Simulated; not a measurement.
# F6KAgCs2, PBE: a self-consistent calculation at fixed positions

Program: an electronic-structure code (development build), plane waves with its own PAW datasets. The cell is strained, with displaced atoms. It was generated, and needn't be a real material.

## Input

Lengths are in Å, energies in eV and positions fractional. Keys for the starting density, mixing and convergence are left out.

```yaml
crystal:
  lattice:
    - [0.011991, 4.550757, 4.566545]
    - [4.566017, 0.00811, 4.570426]
    - [4.562882, 4.551503, 0.011244]
  atoms:
    - { symbol: F, position: [0.799621, 0.198074, 0.196115] }
    - { symbol: F, position: [0.247514, 0.766037, 0.227825] }
    - { symbol: F, position: [0.187883, 0.754071, 0.802731] }
    - { symbol: F, position: [0.80027, 0.181188, 0.795186] }
    - { symbol: F, position: [0.181351, 0.279728, 0.78334] }
    - { symbol: F, position: [0.779003, 0.808526, 0.231392] }
    - { symbol: K, position: [0.454807, 0.519362, 0.524807] }
    - { symbol: Ag, position: [0.00438, 0.982021, 0.996718] }
    - { symbol: Cs, position: [0.275347, 0.252671, 0.271872] }
    - { symbol: Cs, position: [0.794378, 0.791896, 0.752043] }
kpoints:
  mp_grid: { grid: [4, 4, 4], shift: [0.5, 0.5, 0.5] }
magnetization:
  spin_polarized: false
scf:
  occupations: { method: cold, width: 0.067 }
  lower_state_search: "off"
hamiltonian:
  pseudopotentials: { kind: paw }
  xc: pbe
basis:
  ecutwfc: 420
```

## Result

- Free energy: -25321.7882 eV per cell, -2532.1788 eV per atom (its zero depends on the PAW datasets)
- Energy extrapolated to zero smearing: -25321.7837 eV per cell
- Valence electrons: 88
- k-points at the start of the run: 32
- Spin: not polarised

Electrons near each atom are the smooth valence density's integral over a sphere (radii in Å: F 0.96, K 1.40, Ag 1.40, Cs 1.40). The spheres may overlap, only waves up to 11 Å⁻¹ are summed, and the values aren't ionic charges.

| Atom | Electrons |
|---|---|
| F 1 | 6.71 |
| F 2 | 6.68 |
| F 3 | 6.74 |
| F 4 | 6.77 |
| F 5 | 6.68 |
| F 6 | 6.76 |
| K 7 | 7.97 |
| Ag 8 | 19.06 |
| Cs 9 | 6.70 |
| Cs 10 | 6.74 |

Long-wave Fourier components of the smooth valence density, as the integral over the cell of the density times exp(-iG·r), in electrons:

| h k l | d, Å | Re | Im |
|---|---|---|---|
| 1 1 1 | 5.273 | 14.1 | 1.84 |
| 0 1 0 | 5.261 | 17.2 | 3.08 |
| 0 0 1 | 5.256 | 17.5 | 1.24 |
| 1 0 0 | 5.255 | 20.6 | -2.31 |
| 1 1 0 | 4.563 | 25.4 | 10.5 |
| 0 1 1 | 4.558 | 25.1 | -2.11 |
| 1 0 1 | 4.547 | 25.5 | 8.02 |
| 1 2 1 | 3.230 | 15.1 | 1.15 |
| 2 1 1 | 3.223 | 13.8 | 3.99 |
| 1 1 2 | 3.222 | 14.7 | -5.86 |
| 1 0 -1 | 3.220 | 17.1 | -2.31 |
| 0 1 -1 | 3.218 | 15.5 | 2.74 |
| 1 -1 0 | 3.216 | 15.3 | 8.45 |
| 2 2 1 | 2.755 | 2.00 | 2.50 |

This state isn't known to be the ground state.
